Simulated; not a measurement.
# F12Cd2Pt2, r2SCAN: a self-consistent calculation at fixed positions

Program: an electronic-structure code (development build), plane waves with its own PAW datasets. The cell is a slab in vacuum. It was generated, and needn't be a real material.

## Input

Lengths are in Å, energies in eV and positions fractional. Keys for the starting density, mixing and convergence are left out.

```yaml
crystal:
  lattice:
    - [5.198635, 0.0, 0.0]
    - [2.358307, 4.504882, 0.0]
    - [0.0, 0.0, 19.901421]
  atoms:
    - { symbol: F, position: [0.626833, 0.425691, 0.217634] }
    - { symbol: F, position: [0.909208, 0.810595, 0.463354] }
    - { symbol: F, position: [0.999275, 0.73075, 0.219749] }
    - { symbol: F, position: [0.278146, 0.11481, 0.464975] }
    - { symbol: F, position: [0.33994, 0.094358, 0.222002] }
    - { symbol: F, position: [0.622106, 0.482905, 0.462536] }
    - { symbol: F, position: [0.712769, 0.033057, 0.078365] }
    - { symbol: F, position: [0.986855, 0.431477, 0.322568] }
    - { symbol: F, position: [0.333032, 0.752926, 0.078662] }
    - { symbol: F, position: [0.618516, 0.148529, 0.321945] }
    - { symbol: F, position: [0.99582, 0.374714, 0.076887] }
    - { symbol: F, position: [0.293113, 0.757962, 0.324381] }
    - { symbol: Cd, position: [0.66313, 0.741537, 0.147458] }
    - { symbol: Cd, position: [0.940332, 0.127361, 0.391394] }
    - { symbol: Pt, position: [0.036468, 0.035203, 0.026348] }
    - { symbol: Pt, position: [0.318744, 0.421772, 0.271562] }
kpoints:
  mp_grid: { grid: [4, 4, 1], shift: [0.0, 0.5, 0.0] }
magnetization:
  spin_polarized: false
scf:
  occupations: { method: cold, width: 0.0192 }
  lower_state_search: "off"
hamiltonian:
  pseudopotentials: { kind: paw }
  xc: r2scan
basis:
  ecutwfc: 500
```

## Result

- Free energy: -51310.5992 eV per cell, -3206.9125 eV per atom (its zero depends on the PAW datasets)
- Energy extrapolated to zero smearing: -51310.5986 eV per cell
- Valence electrons: 160
- k-points at the start of the run: 8
- Spin: not polarised

Electrons near each atom are the smooth valence density's integral over a sphere (radii in Å: F 0.96, Cd 1.40, Pt 1.40). The spheres may overlap, only waves up to 11 Å⁻¹ are summed, and the values aren't ionic charges.

| Atom | Electrons |
|---|---|
| F 1 | 6.74 |
| F 2 | 6.46 |
| F 3 | 6.73 |
| F 4 | 6.45 |
| F 5 | 6.76 |
| F 6 | 6.44 |
| F 7 | 6.74 |
| F 8 | 6.72 |
| F 9 | 6.77 |
| F 10 | 6.81 |
| F 11 | 6.72 |
| F 12 | 6.71 |
| Cd 13 | 18.57 |
| Cd 14 | 18.55 |
| Pt 15 | 17.08 |
| Pt 16 | 17.69 |

Long-wave Fourier components of the smooth valence density, as its integral over the cell times exp(-iG·r), in electrons:

| h k l | d, Å | Re | Im |
|---|---|---|---|
| 0 0 1 | 19.901 | 4.12 | -103 |
| 0 0 2 | 9.951 | -3.32 | -0.15 |
| 0 0 3 | 6.634 | 6.74 | -27.3 |
| 0 0 4 | 4.975 | 7.70 | -8.77 |
| 1 0 0 | 4.606 | 14.4 | 4.49 |
| 0 1 0 | 4.505 | 11.8 | -4.86 |
| 1 0 1 | 4.487 | -0.13 | 3.62 |
| 1 0 -1 | 4.487 | -1.93 | 0.68 |
| 1 1 0 | 4.397 | 13.2 | -8.41 |
| 0 1 1 | 4.394 | 4.84 | 21.2 |
| 0 1 -1 | 4.394 | 8.93 | 11.6 |
| 1 1 1 | 4.294 | -3.06 | -8.40 |
| 1 1 -1 | 4.294 | -8.31 | -7.36 |
| 1 0 2 | 4.180 | 35.5 | 24.9 |

This state isn't known to be the ground state.
